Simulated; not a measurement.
# N2CCl2Sr2, PBE: a self-consistent calculation at fixed positions

Program: an electronic-structure code (development build), plane waves with its own PAW datasets. The cell is disordered. It was generated, and needn't be a real material.

## Input

Lengths are in Å, energies in eV and positions fractional. Keys for the starting density, mixing and convergence are left out.

```yaml
crystal:
  lattice:
    - [6.875627, 0.130328, 0.699192]
    - [-0.797307, 5.073468, 0.662632]
    - [0.236611, -0.756823, 4.719068]
  atoms:
    - { symbol: "N", position: [0.556806, 0.459045, 0.689569] }
    - { symbol: "N", position: [0.413415, 0.689651, 0.011403] }
    - { symbol: C, position: [0.712129, 0.68866, 0.083511] }
    - { symbol: Cl, position: [0.772693, 0.10403, 0.837787] }
    - { symbol: Cl, position: [0.550685, 0.881703, 0.495636] }
    - { symbol: Sr, position: [0.207479, 0.154717, 0.00475] }
    - { symbol: Sr, position: [0.982046, 0.628419, 0.53916] }
kpoints:
  mp_grid: { grid: [3, 4, 4], shift: [0.5, 0.0, 0.5] }
magnetization:
  spin_polarized: false
scf:
  occupations: { method: fermi_dirac }
  lower_state_search: "off"
hamiltonian:
  pseudopotentials: { kind: paw }
  xc: pbe
basis:
  ecutwfc: 420
```

## Result

- Free energy: -10257.1200 eV per cell, -1465.3029 eV per atom (its zero depends on the PAW datasets)
- Energy extrapolated to zero smearing: -10257.0397 eV per cell
- Valence electrons: 48
- k-points at the start of the run: 24
- Spin: not polarised

Electrons near each atom are the smooth valence density's integral over a sphere (radii in Å: N 1.02, C 1.06, Cl 1.28, Sr 1.40). The spheres may overlap, only waves up to 11 Å⁻¹ are summed, and the values aren't ionic charges.

| Atom | Electrons |
|---|---|
| N 1 | 4.24 |
| N 2 | 4.29 |
| C 3 | 3.02 |
| Cl 4 | 6.13 |
| Cl 5 | 6.09 |
| Sr 6 | 7.96 |
| Sr 7 | 7.95 |

Long-wave Fourier components of the smooth valence density, as the integral over the cell of the density times exp(-iG·r), in electrons:

| h k l | d, Å | Re | Im |
|---|---|---|---|
| 1 0 0 | 6.791 | -4.12 | 3.81 |
| 0 1 0 | 5.139 | 0.42 | 5.58 |
| 0 0 1 | 4.733 | 3.16 | 7.93 |
| 1 -1 0 | 4.352 | 2.89 | 2.85 |
| 1 0 1 | 4.172 | -6.43 | -6.60 |
| 1 1 0 | 3.884 | -4.34 | -3.70 |
| 1 0 -1 | 3.647 | 2.34 | -4.70 |
| 0 1 -1 | 3.515 | 0.89 | -5.71 |
| 0 1 1 | 3.449 | 7.84 | -7.35 |
| 2 0 0 | 3.395 | 2.08 | -2.67 |
| 1 -1 1 | 3.390 | 9.41 | 3.76 |
| 1 1 1 | 3.107 | 1.62 | -1.55 |
| 1 -1 -1 | 3.045 | 8.05 | 5.04 |
| 2 -1 0 | 3.000 | -4.88 | -10.8 |

This state isn't known to be the ground state.
